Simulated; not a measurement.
# Nb2MnBa3O8F, r2SCAN: a self-consistent calculation at fixed positions

Program: an electronic-structure code (development build), plane waves with its own PAW datasets. The cell is a crystal's, with a point defect. It was generated, and needn't be a real material.

## Input

Lengths are in Å, energies in eV and positions fractional. Keys for the starting density, mixing and convergence are left out.

```yaml
crystal:
  lattice:
    - [2.90827, 5.080113, -0.045187]
    - [-2.879337, 5.063414, -0.014519]
    - [-0.037692, -0.042366, 7.291868]
  atoms:
    - { symbol: Nb, position: [0.330211, 0.334689, 0.169158] }
    - { symbol: Nb, position: [0.661955, 0.653925, 0.834444] }
    - { symbol: Mn, position: [0.990616, 0.99576, 0.511222] }
    - { symbol: Ba, position: [0.003017, 0.999513, 0.011819] }
    - { symbol: Ba, position: [0.343629, 0.327527, 0.672064] }
    - { symbol: Ba, position: [0.663577, 0.678906, 0.32663] }
    - { symbol: O, position: [0.479943, 0.513617, 0.004971] }
    - { symbol: O, position: [0.00481, 0.49548, 0.999601] }
    - { symbol: F, position: [0.51079, 0.994979, 0.004404] }
    - { symbol: O, position: [0.165639, 0.175655, 0.311091] }
    - { symbol: O, position: [0.643852, 0.163297, 0.3289] }
    - { symbol: O, position: [0.167598, 0.659716, 0.315209] }
    - { symbol: O, position: [0.322173, 0.853201, 0.682339] }
    - { symbol: O, position: [0.814015, 0.840933, 0.686984] }
    - { symbol: O, position: [0.843279, 0.329562, 0.676794] }
kpoints:
  mp_grid: { grid: [4, 4, 3], shift: [0.0, 0.0, 0.5] }
magnetization:
  spin_polarized: false
scf:
  occupations: { method: fermi_dirac, width: 0.0875 }
  lower_state_search: "off"
hamiltonian:
  pseudopotentials: { kind: paw }
  xc: r2scan
basis:
  ecutwfc: 500
```

## Result

- Free energy: -36301.6083 eV per cell, -2420.1072 eV per atom (its zero depends on the PAW datasets)
- Energy extrapolated to zero smearing: -36301.5744 eV per cell
- Valence electrons: 126
- k-points at the start of the run: 26
- Spin: not polarised

Electrons near each atom are the smooth valence density's integral over a sphere (radii in Å: Nb 1.40, Mn 1.40, Ba 1.40, O 0.95, F 0.96). The spheres may overlap, only waves up to 11 Å⁻¹ are summed, and the values aren't ionic charges.

| Atom | Electrons |
|---|---|
| Nb 1 | 12.02 |
| Nb 2 | 11.69 |
| Mn 3 | 14.39 |
| Ba 4 | 7.39 |
| Ba 5 | 7.36 |
| Ba 6 | 7.36 |
| O 7 | 5.77 |
| O 8 | 5.77 |
| F 9 | 6.82 |
| O 10 | 5.71 |
| O 11 | 5.72 |
| O 12 | 5.71 |
| O 13 | 5.68 |
| O 14 | 5.68 |
| O 15 | 5.69 |

Long-wave Fourier components of the smooth valence density, as its integral over the cell times exp(-iG·r), in electrons:

| h k l | d, Å | Re | Im |
|---|---|---|---|
| 0 0 1 | 7.291 | 1.57 | -0.06 |
| 1 1 0 | 5.071 | 0.85 | 1.40 |
| 1 0 0 | 5.039 | 1.17 | -0.39 |
| 0 1 0 | 5.014 | 4.40 | -0.15 |
| 1 1 -1 | 4.186 | -29.9 | -3.52 |
| 1 0 -1 | 4.174 | -1.87 | -2.27 |
| 1 1 1 | 4.141 | -1.60 | 0.61 |
| 0 1 1 | 4.138 | -28.2 | 2.04 |
| 0 1 -1 | 4.125 | -3.48 | -0.23 |
| 1 0 1 | 4.117 | -29.9 | -0.75 |
| 0 0 2 | 3.646 | -1.38 | -2.77 |
| 1 1 -2 | 2.977 | 4.16 | 3.09 |
| 1 0 -2 | 2.975 | 19.4 | 3.88 |
| 0 1 2 | 2.953 | 3.02 | -2.00 |

This state isn't known to be the ground state.
